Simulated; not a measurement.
# P, PBE: a self-consistent calculation at fixed positions

Program: an electronic-structure code (development build), plane waves with its own PAW datasets. The system is an isolated atom, molecule or cluster in a periodic box.

## Input

Lengths are in Å, energies in eV and positions fractional. Keys for the starting density, mixing and convergence are left out.

```yaml
crystal:
  lattice:
    - [10.737474, 0.0, 0.0]
    - [0.0, 10.705622, 0.0]
    - [0.0, 0.0, 10.589924]
  atoms:
    - { symbol: P, position: [0.5, 0.5, 0.5], spin: 3.0 }
kpoints:
  mp_grid: { grid: [1, 1, 1], shift: [0.0, 0.0, 0.0] }
magnetization:
  spin_polarized: true
scf:
  occupations: { method: gaussian, width: 0.0146 }
hamiltonian:
  pseudopotentials: { kind: paw }
  xc: pbe
basis:
  ecutwfc: 420
```

## Result

- Free energy: -752.1986 eV per cell, -752.1986 eV per atom (its zero depends on the PAW datasets)
- Energy extrapolated to zero smearing: -752.1986 eV per cell
- Valence electrons: 5
- k-points at the start of the run: 1
- Spin: collinear
- Total spin moment of the cell: about 3.0 μB

Electrons near each atom are the smooth valence density's integral over a sphere (radii in Å: P 1.39). The spheres may overlap, only waves up to 11 Å⁻¹ are summed, and the values aren't ionic charges. The spin moments are the program's own, from other spheres that don't overlap.

| Atom | Electrons | Spin moment, μB |
|---|---|---|
| P 1 | 3.73 | 3.00 |

Long-wave Fourier components of the smooth valence density, as its integral over the cell times exp(-iG·r), in electrons:

| h k l | d, Å | Re | Im |
|---|---|---|---|
| 1 0 0 | 10.738 | -4.57 | 0.00 |
| 0 1 0 | 10.706 | -4.57 | 0.00 |
| 0 0 1 | 10.590 | -4.56 | 0.00 |
| 1 1 0 | 7.581 | 4.19 | 0.00 |
| 1 -1 0 | 7.581 | 4.19 | 0.00 |
| 1 0 1 | 7.540 | 4.18 | 0.00 |
| 1 0 -1 | 7.540 | 4.18 | 0.00 |
| 0 1 1 | 7.529 | 4.18 | 0.00 |
| 0 1 -1 | 7.529 | 4.18 | 0.00 |
| 1 1 1 | 6.164 | -3.83 | 0.00 |
| 1 1 -1 | 6.164 | -3.83 | 0.00 |
| 1 -1 1 | 6.164 | -3.83 | 0.00 |
| 1 -1 -1 | 6.164 | -3.83 | 0.00 |
| 2 0 0 | 5.369 | 3.53 | 0.00 |

This state isn't known to be the ground state.
